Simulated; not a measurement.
# Mn2, PBE with spin-orbit coupling: a self-consistent calculation at fixed positions

Program: an electronic-structure code (development build), plane waves with its own PAW datasets. The cell is a known structure type with other elements put in, at an estimated volume. It was generated, and needn't be a real material.

## Input

Lengths are in Å, energies in eV and positions fractional. Keys for the starting density, mixing and convergence are left out.

```yaml
crystal:
  lattice:
    - [3.78935299, 1.89467649, 1.89467649]
    - [1.89467649, 3.78935299, 1.89467649]
    - [1.89467649, 1.89467649, 3.78935299]
  atoms:
    - { symbol: Mn, position: [0.0, 0.0, 0.0], spin: 2.93, spin_axis: [0.0, 0.0, 1.0] }
    - { symbol: Mn, position: [0.5, 0.5, 0.5], spin: 2.93, spin_axis: [0.86603, 0.0, -0.5] }
kpoints:
  mp_grid: { grid: [8, 8, 8], shift: [0.0, 0.0, 0.0] }
magnetization:
  noncollinear: true
  spin_orbit: true
scf:
  occupations: { method: methfessel_paxton, width: 0.0561 }
hamiltonian:
  pseudopotentials: { kind: paw_fr }
  xc: pbe
basis:
  ecutwfc: 420
```

## Result

The moments were held by a constraint that the input above leaves out: spin_locking {"lock_directions": true}.

- Free energy: -7797.2889 eV per cell, -3898.6445 eV per atom (its zero depends on the PAW datasets)
- Energy extrapolated to zero smearing: -7797.2890 eV per cell
- Valence electrons: 30
- k-points at the start of the run: 260
- Spin: spinor wavefunctions
- Total spin moment of the cell: about (2.3, 0.0, 1.3) μB

Electrons near each atom are the smooth valence density's integral over a sphere (radii in Å: Mn 1.40). The spheres may overlap, only waves up to 11 Å⁻¹ are summed, and the values aren't ionic charges. The spin moments are the program's own, under a smooth weight round each atom that overlaps its neighbours', so an atom can show some of a neighbour's spin and they needn't add up to the total.

| Atom | Electrons | Spin moment (x, y, z), μB |
|---|---|---|
| Mn 1 | 14.54 | 0.02, 0.00, 2.45 |
| Mn 2 | 14.54 | 2.13, 0.00, -1.21 |

Long-wave Fourier components of the smooth valence density, as its integral over the cell times exp(-iG·r), in electrons:

| h k l | d, Å | Re | Im |
|---|---|---|---|
| 0 1 1 | 2.188 | 16.2 | 0.00 |
| 1 0 1 | 2.188 | 16.2 | 0.00 |
| 1 1 0 | 2.188 | 16.2 | 0.00 |
| 2 2 2 | 2.188 | 16.3 | 0.00 |
| 2 1 1 | 1.895 | 14.1 | 0.00 |
| 1 1 2 | 1.895 | 14.1 | 0.00 |
| 1 2 1 | 1.895 | 14.1 | 0.00 |
| 0 1 -1 | 1.340 | 8.59 | 0.00 |
| 1 0 -1 | 1.340 | 8.59 | 0.00 |
| 1 -1 0 | 1.340 | 8.59 | 0.00 |
| 2 3 3 | 1.340 | 8.65 | 0.00 |
| 3 2 3 | 1.340 | 8.65 | 0.00 |
| 3 3 2 | 1.340 | 8.65 | 0.00 |
| 2 0 0 | 1.143 | 5.98 | 0.00 |
